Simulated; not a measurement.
# Cs4Ge2Se6, r2SCAN: a self-consistent calculation at fixed positions

Program: an electronic-structure code (development build), plane waves with its own PAW datasets. The cell is a known structure type with other elements put in, then strained and with its atoms displaced. It was generated, and needn't be a real material.

## Input

Lengths are in Å, energies in eV and positions fractional. Keys for the starting density, mixing and convergence are left out.

```yaml
crystal:
  lattice:
    - [-0.051264, 7.151315, -0.00926]
    - [7.008834, -3.625562, 0.013996]
    - [1.187902, 3.57748, -7.878318]
  atoms:
    - { symbol: Cs, position: [0.881567, 0.561778, 0.811123] }
    - { symbol: Cs, position: [0.103239, 0.421991, 0.19749] }
    - { symbol: Cs, position: [0.298714, 0.206675, 0.634407] }
    - { symbol: Cs, position: [0.734044, 0.812329, 0.359341] }
    - { symbol: Ge, position: [0.442451, 0.061515, 0.17831] }
    - { symbol: Ge, position: [0.574968, 0.951552, 0.81558] }
    - { symbol: Se, position: [0.728596, 0.999884, 0.01499] }
    - { symbol: Se, position: [0.268839, 0.010266, 0.98962] }
    - { symbol: Se, position: [0.566445, 0.368838, 0.22873] }
    - { symbol: Se, position: [0.437802, 0.637998, 0.776688] }
    - { symbol: Se, position: [0.22113, 0.833699, 0.396163] }
    - { symbol: Se, position: [0.791912, 0.180916, 0.601537] }
kpoints:
  mp_grid: { grid: [3, 3, 3], shift: [0.5, 0.5, 0.0] }
magnetization:
  spin_polarized: false
scf:
  occupations: { method: fermi_dirac }
  lower_state_search: "off"
hamiltonian:
  pseudopotentials: { kind: paw }
  xc: r2scan
basis:
  ecutwfc: 500
```

## Result

- Free energy: -64229.4999 eV per cell, -5352.4583 eV per atom (its zero depends on the PAW datasets)
- Energy extrapolated to zero smearing: -64229.4999 eV per cell
- Valence electrons: 160
- k-points at the start of the run: 14
- Spin: not polarised

Electrons near each atom are the smooth valence density's integral over a sphere (radii in Å: Cs 1.40, Ge 1.40, Se 1.40). The spheres may overlap, only waves up to 11 Å⁻¹ are summed, and the values aren't ionic charges.

| Atom | Electrons |
|---|---|
| Cs 1 | 6.70 |
| Cs 2 | 6.69 |
| Cs 3 | 6.72 |
| Cs 4 | 6.70 |
| Ge 5 | 13.61 |
| Ge 6 | 13.49 |
| Se 7 | 15.31 |
| Se 8 | 15.23 |
| Se 9 | 15.21 |
| Se 10 | 15.17 |
| Se 11 | 15.25 |
| Se 12 | 15.28 |

Long-wave Fourier components of the smooth valence density, as its integral over the cell times exp(-iG·r), in electrons:

| h k l | d, Å | Re | Im |
|---|---|---|---|
| 0 0 1 | 7.875 | 16.7 | -0.82 |
| 0 1 0 | 6.903 | 39.3 | -3.04 |
| 1 -1 0 | 6.064 | -27.9 | -0.40 |
| 1 0 1 | 6.009 | -27.7 | 0.15 |
| 1 -1 1 | 5.785 | -35.7 | -0.06 |
| 1 0 0 | 5.720 | -38.9 | 1.98 |
| 0 1 1 | 5.629 | 8.46 | -1.11 |
| 0 1 -1 | 4.841 | 26.5 | 0.68 |
| 1 -1 -1 | 4.197 | 35.4 | 0.44 |
| 1 0 2 | 4.186 | 40.3 | -1.41 |
| 0 0 2 | 3.938 | -14.6 | -0.04 |
| 1 -1 2 | 3.928 | -1.30 | 0.12 |
| 1 0 -1 | 3.902 | -6.02 | 0.63 |
| 1 -2 0 | 3.898 | -15.0 | -1.06 |

This state isn't known to be the ground state.
